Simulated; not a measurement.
# Rh3LaB, BLYP: a self-consistent calculation at fixed positions

Program: an electronic-structure code (development build), plane waves with its own PAW datasets. The cell is strained, with displaced atoms. It was generated, and needn't be a real material.

## Input

Lengths are in Å, energies in eV and positions fractional. Keys for the starting density, mixing and convergence are left out.

```yaml
crystal:
  lattice:
    - [4.227874, 0.077902, -0.181243]
    - [0.077902, 4.263984, -0.020649]
    - [-0.181243, -0.020649, 4.365163]
  atoms:
    - { symbol: Rh, position: [0.008981, 0.473758, 0.49259] }
    - { symbol: Rh, position: [0.476678, 0.956965, 0.490755] }
    - { symbol: Rh, position: [0.483373, 0.516147, 0.99448] }
    - { symbol: La, position: [0.98747, 0.007537, 0.002483] }
    - { symbol: B, position: [0.530371, 0.471996, 0.499362] }
kpoints:
  mp_grid: { grid: [4, 4, 4], shift: [0.5, 0.5, 0.5] }
magnetization:
  spin_polarized: false
scf:
  occupations: { method: fermi_dirac }
  lower_state_search: "off"
hamiltonian:
  pseudopotentials: { kind: paw }
  xc: blyp
basis:
  ecutwfc: 420
```

## Result

- Free energy: -25679.7670 eV per cell, -5135.9534 eV per atom (its zero depends on the PAW datasets)
- Energy extrapolated to zero smearing: -25679.7098 eV per cell
- Valence electrons: 65
- k-points at the start of the run: 32
- Spin: not polarised

Electrons near each atom are the smooth valence density's integral over a sphere (radii in Å: Rh 1.40, La 1.40, B 1.15). The spheres may overlap, only waves up to 11 Å⁻¹ are summed, and the values aren't ionic charges.

| Atom | Electrons |
|---|---|
| Rh 1 | 16.48 |
| Rh 2 | 16.45 |
| Rh 3 | 16.40 |
| La 4 | 8.40 |
| B 5 | 3.23 |

Long-wave Fourier components of the smooth valence density, as its integral over the cell times exp(-iG·r), in electrons:

| h k l | d, Å | Re | Im |
|---|---|---|---|
| 0 0 1 | 4.353 | -8.97 | -1.06 |
| 0 1 0 | 4.262 | -9.19 | 2.09 |
| 1 0 0 | 4.215 | -8.74 | -3.20 |
| 1 0 -1 | 3.164 | -5.35 | 1.47 |
| 0 1 -1 | 3.056 | -5.12 | 0.58 |
| 1 1 0 | 3.052 | -4.35 | -5.50 |
| 0 1 1 | 3.034 | -5.04 | -0.52 |
| 1 -1 0 | 2.944 | -5.38 | 5.80 |
| 1 0 1 | 2.908 | -5.55 | 0.74 |
| 1 1 -1 | 2.581 | 29.3 | 3.75 |
| 1 -1 -1 | 2.502 | 28.2 | -1.73 |
| 1 1 1 | 2.425 | 26.6 | 5.72 |
| 1 -1 1 | 2.380 | 26.6 | 0.56 |
| 0 0 2 | 2.177 | 25.2 | 2.05 |

This state isn't known to be the ground state.
